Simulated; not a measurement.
# Ir4Ca2, revPBE: a self-consistent calculation at fixed positions

Program: an electronic-structure code (development build), plane waves with its own PAW datasets. The cell is a known structure type with other elements put in, then strained and with its atoms displaced. It was generated, and needn't be a real material.

## Input

Lengths are in Å, energies in eV and positions fractional. Keys for the starting density, mixing and convergence are left out.

```yaml
crystal:
  lattice:
    - [-0.004257, 3.65166, 3.712538]
    - [3.790489, -0.0248, 3.733081]
    - [3.693514, 3.575228, 0.072174]
  atoms:
    - { symbol: Ir, position: [0.65016, 0.645539, 0.618095] }
    - { symbol: Ir, position: [0.130696, 0.574301, 0.671527] }
    - { symbol: Ir, position: [0.641612, 0.612231, 0.091447] }
    - { symbol: Ir, position: [0.620922, 0.110944, 0.638727] }
    - { symbol: Ca, position: [0.993912, 0.017559, 0.989879] }
    - { symbol: Ca, position: [0.273042, 0.259307, 0.232622] }
kpoints:
  mp_grid: { grid: [4, 4, 4], shift: [0.0, 0.0, 0.0] }
magnetization:
  spin_polarized: false
scf:
  occupations: { method: fermi_dirac }
  lower_state_search: "off"
hamiltonian:
  pseudopotentials: { kind: paw }
  xc: revpbe
basis:
  ecutwfc: 420
```

## Result

- Free energy: -51419.9558 eV per cell, -8569.9926 eV per atom (its zero depends on the PAW datasets)
- Energy extrapolated to zero smearing: -51419.8890 eV per cell
- Valence electrons: 88
- k-points at the start of the run: 36
- Spin: not polarised

Electrons near each atom are the smooth valence density's integral over a sphere (radii in Å: Ir 1.40, Ca 1.40). The spheres may overlap, only waves up to 11 Å⁻¹ are summed, and the values aren't ionic charges.

| Atom | Electrons |
|---|---|
| Ir 1 | 16.43 |
| Ir 2 | 16.38 |
| Ir 3 | 16.50 |
| Ir 4 | 16.34 |
| Ca 5 | 8.77 |
| Ca 6 | 8.77 |

Long-wave Fourier components of the smooth valence density, as its integral over the cell times exp(-iG·r), in electrons:

| h k l | d, Å | Re | Im |
|---|---|---|---|
| 0 1 0 | 4.307 | -12.6 | 8.08 |
| 1 0 0 | 4.278 | -10.0 | 13.0 |
| 1 1 1 | 4.270 | -6.34 | -15.3 |
| 0 0 1 | 4.160 | -4.98 | 16.0 |
| 0 1 1 | 3.742 | -4.17 | -1.12 |
| 1 1 0 | 3.686 | -8.18 | 0.85 |
| 1 0 1 | 3.624 | 0.45 | 0.28 |
| 1 2 1 | 2.660 | 9.76 | 5.79 |
| 1 -1 0 | 2.640 | 10.2 | 2.04 |
| 2 1 1 | 2.603 | 10.2 | 3.90 |
| 1 0 -1 | 2.593 | 10.0 | -1.57 |
| 1 1 2 | 2.568 | 10.0 | -4.18 |
| 0 1 -1 | 2.566 | 8.00 | 1.38 |
| 0 2 1 | 2.277 | 15.0 | 12.8 |

This state isn't known to be the ground state.
